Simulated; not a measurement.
# Ni2Se2, PBE: a self-consistent calculation at fixed positions

Program: an electronic-structure code (development build), plane waves with its own PAW datasets. The cell is a known structure type with other elements put in, at an estimated volume. It was generated, and needn't be a real material.

## Input

Lengths are in Å, energies in eV and positions fractional. Keys for the starting density, mixing and convergence are left out.

```yaml
crystal:
  lattice:
    - [5.28186014, 2.64093007, 2.64093007]
    - [2.64093007, 5.28186014, 2.64093007]
    - [2.64093007, 2.64093007, 5.28186014]
  atoms:
    - { symbol: Ni, position: [0.0, 0.0, 0.0], spin: 2.0 }
    - { symbol: Ni, position: [0.5, 0.5, 0.5], spin: 2.0 }
    - { symbol: Se, position: [0.25, 0.25, 0.25] }
    - { symbol: Se, position: [0.75, 0.75, 0.75] }
kpoints:
  mp_grid: { grid: [6, 6, 6], shift: [0.0, 0.0, 0.0] }
magnetization:
  spin_polarized: true
scf:
  occupations: { method: fermi_dirac }
hamiltonian:
  pseudopotentials: { kind: paw }
  xc: pbe
basis:
  ecutwfc: 420
```

## Result

- Free energy: -22617.6722 eV per cell, -5654.4180 eV per atom (its zero depends on the PAW datasets)
- Energy extrapolated to zero smearing: -22617.6272 eV per cell
- Valence electrons: 68
- k-points at the start of the run: 112 (the crystal's symmetry wasn't imposed)
- Spin: collinear
- Total spin moment of the cell: about 0.0 μB

Electrons near each atom are the smooth valence density's integral over a sphere (radii in Å: Ni 1.38, Se 1.40). The spheres may overlap, only waves up to 11 Å⁻¹ are summed, and the values aren't ionic charges. The spin moments are the program's own, from other spheres that don't overlap.

| Atom | Electrons | Spin moment, μB |
|---|---|---|
| Ni 1 | 17.33 | 0.77 |
| Ni 2 | 17.33 | -0.77 |
| Se 3 | 15.01 | 0.00 |
| Se 4 | 15.01 | 0.00 |

Long-wave Fourier components of the smooth valence density, as the integral over the cell of the density times exp(-iG·r), in electrons:

| h k l | d, Å | Re | Im |
|---|---|---|---|
| 1 0 1 | 3.050 | 5.40 | 0.00 |
| 2 2 2 | 3.050 | 5.41 | 0.00 |
| 0 1 1 | 3.050 | 5.40 | 0.00 |
| 1 1 0 | 3.050 | 5.40 | 0.00 |
| 1 1 2 | 2.641 | 45.2 | 0.00 |
| 1 2 1 | 2.641 | 45.2 | 0.00 |
| 2 1 1 | 2.641 | 45.2 | 0.00 |
| 3 2 3 | 1.867 | 34.3 | 0.00 |
| 3 3 2 | 1.867 | 34.3 | 0.00 |
| 0 1 -1 | 1.867 | 34.3 | 0.00 |
| 1 -1 0 | 1.867 | 34.3 | 0.00 |
| 2 3 3 | 1.867 | 34.3 | 0.00 |
| 1 0 -1 | 1.867 | 34.3 | 0.00 |
| 3 1 2 | 1.593 | 4.81 | 0.00 |

This state isn't known to be the ground state.
